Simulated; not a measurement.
# V2O4Ca2, a composed functional: a self-consistent calculation at fixed positions

Program: an electronic-structure code (development build), plane waves with its own PAW datasets. The cell is a known structure type with other elements put in, then strained and with its atoms displaced. It was generated, and needn't be a real material.

## Input

Lengths are in Å, energies in eV and positions fractional. Keys for the starting density, mixing and convergence are left out.

```yaml
crystal:
  lattice:
    - [2.920807, -0.008363, -0.014066]
    - [-1.467646, 2.58628, 0.013793]
    - [-0.05544, 0.030767, 11.631083]
  atoms:
    - { symbol: V, position: [0.682489, 0.338566, 0.24741] }
    - { symbol: V, position: [0.329399, 0.653492, 0.752599] }
    - { symbol: O, position: [0.362071, 0.684226, 0.142349] }
    - { symbol: O, position: [0.669474, 0.3186, 0.641657] }
    - { symbol: O, position: [0.325282, 0.667607, 0.359143] }
    - { symbol: O, position: [0.675256, 0.327965, 0.853712] }
    - { symbol: Ca, position: [0.001671, 0.011116, 0.000608] }
    - { symbol: Ca, position: [0.000454, 0.003507, 0.501187] }
kpoints:
  mp_grid: { grid: [7, 7, 2], shift: [0.0, 0.0, 0.0] }
magnetization:
  spin_polarized: false
scf:
  occupations: { method: gaussian, width: 0.1892 }
  lower_state_search: "off"
hamiltonian:
  pseudopotentials: { kind: paw }
  xc: { exchange: rpw86, correlation: vwn5 }
basis:
  ecutwfc: 420
```

## Result

- Free energy: -11962.9111 eV per cell, -1495.3639 eV per atom (its zero depends on the PAW datasets)
- Energy extrapolated to zero smearing: -11962.8288 eV per cell
- Valence electrons: 70
- k-points at the start of the run: 50
- Spin: not polarised

Electrons near each atom are the smooth valence density's integral over a sphere (radii in Å: V 1.40, O 0.95, Ca 1.40). The spheres may overlap, only waves up to 11 Å⁻¹ are summed, and the values aren't ionic charges.

| Atom | Electrons |
|---|---|
| V 1 | 12.48 |
| V 2 | 12.55 |
| O 3 | 5.79 |
| O 4 | 5.78 |
| O 5 | 5.77 |
| O 6 | 5.79 |
| Ca 7 | 8.89 |
| Ca 8 | 8.88 |

Long-wave Fourier components of the smooth valence density, as its integral over the cell times exp(-iG·r), in electrons:

| h k l | d, Å | Re | Im |
|---|---|---|---|
| 0 0 1 | 11.631 | 0.23 | 0.14 |
| 0 0 2 | 5.815 | -11.0 | -0.24 |
| 0 0 3 | 3.877 | -1.17 | -0.34 |
| 0 0 4 | 2.908 | 11.3 | -0.56 |
| 0 1 0 | 2.582 | -5.48 | -0.68 |
| 1 -1 0 | 2.548 | -6.23 | 1.30 |
| 1 0 0 | 2.536 | -4.89 | 0.63 |
| 0 1 1 | 2.523 | -1.03 | -0.30 |
| 0 1 -1 | 2.518 | 1.06 | 0.31 |
| 1 -1 -1 | 2.495 | 2.35 | 0.18 |
| 1 -1 1 | 2.484 | -1.83 | 0.57 |
| 1 0 -1 | 2.481 | -2.82 | 0.27 |
| 1 0 1 | 2.475 | 1.92 | 0.28 |
| 0 1 2 | 2.365 | 17.6 | -0.67 |

This state isn't known to be the ground state.
